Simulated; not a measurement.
# F6KDyCs2, a composed functional: a self-consistent calculation at fixed positions

Program: an electronic-structure code (development build), plane waves with its own PAW datasets. The cell is a known structure type with other elements put in, then strained and with its atoms displaced. It was generated, and needn't be a real material.

## Input

Lengths are in Å, energies in eV and positions fractional. Keys for the starting density, mixing and convergence are left out.

```yaml
crystal:
  lattice:
    - [-0.044871, 4.773337, 4.837822]
    - [4.696092, -0.007061, 4.800011]
    - [4.722848, 4.762283, -0.033818]
  atoms:
    - { symbol: F, position: [0.780918, 0.233705, 0.221022] }
    - { symbol: F, position: [0.261419, 0.796999, 0.170173] }
    - { symbol: F, position: [0.21664, 0.77764, 0.759003] }
    - { symbol: F, position: [0.771857, 0.196723, 0.77112] }
    - { symbol: F, position: [0.208587, 0.212063, 0.790291] }
    - { symbol: F, position: [0.753874, 0.787958, 0.2159] }
    - { symbol: K, position: [0.50507, 0.51588, 0.480719] }
    - { symbol: Dy, position: [0.980101, 0.024238, 0.005951] }
    - { symbol: Cs, position: [0.232175, 0.240339, 0.263441] }
    - { symbol: Cs, position: [0.755053, 0.764713, 0.733909] }
kpoints:
  mp_grid: { grid: [3, 4, 3], shift: [0.5, 0.0, 0.0] }
magnetization:
  spin_polarized: false
scf:
  occupations: { method: fermi_dirac, width: 0.1222 }
  lower_state_search: "off"
hamiltonian:
  pseudopotentials: { kind: paw }
  xc: { exchange: { slater: 0.73, pbe: 0.27 }, correlation: lyp }
total_charge: 2
basis:
  ecutwfc: 420
```

## Result

- Free energy: -27644.1859 eV per cell, -2764.4186 eV per atom (its zero depends on the PAW datasets)
- Energy extrapolated to zero smearing: -27643.6386 eV per cell
- Valence electrons: 87
- k-points at the start of the run: 19
- Spin: not polarised

Electrons near each atom are the smooth valence density's integral over a sphere (radii in Å: F 0.96, K 1.40, Dy 1.40, Cs 1.40). The spheres may overlap, only waves up to 11 Å⁻¹ are summed, and the values aren't ionic charges.

| Atom | Electrons |
|---|---|
| F 1 | 6.60 |
| F 2 | 6.53 |
| F 3 | 6.49 |
| F 4 | 6.54 |
| F 5 | 6.57 |
| F 6 | 6.52 |
| K 7 | 7.81 |
| Dy 8 | 18.02 |
| Cs 9 | 6.58 |
| Cs 10 | 6.58 |

Long-wave Fourier components of the smooth valence density, as its integral over the cell times exp(-iG·r), in electrons:

| h k l | d, Å | Re | Im |
|---|---|---|---|
| 1 0 0 | 5.554 | 15.0 | 2.52 |
| 0 0 1 | 5.537 | 16.9 | -0.71 |
| 0 1 0 | 5.496 | 19.1 | -1.75 |
| 1 1 1 | 5.485 | 11.7 | -0.71 |
| 1 1 0 | 4.835 | 24.8 | -4.42 |
| 1 0 1 | 4.771 | 24.8 | 2.64 |
| 0 1 1 | 4.731 | 24.1 | -0.72 |
| 1 0 -1 | 3.407 | 15.3 | -2.47 |
| 2 1 1 | 3.398 | 15.5 | -0.73 |
| 0 1 -1 | 3.395 | 18.2 | -2.76 |
| 1 -1 0 | 3.366 | 15.6 | 6.69 |
| 1 2 1 | 3.357 | 14.9 | -3.09 |
| 1 1 2 | 3.353 | 15.9 | -3.67 |
| 2 1 0 | 2.920 | 1.06 | 1.10 |

This state isn't known to be the ground state.
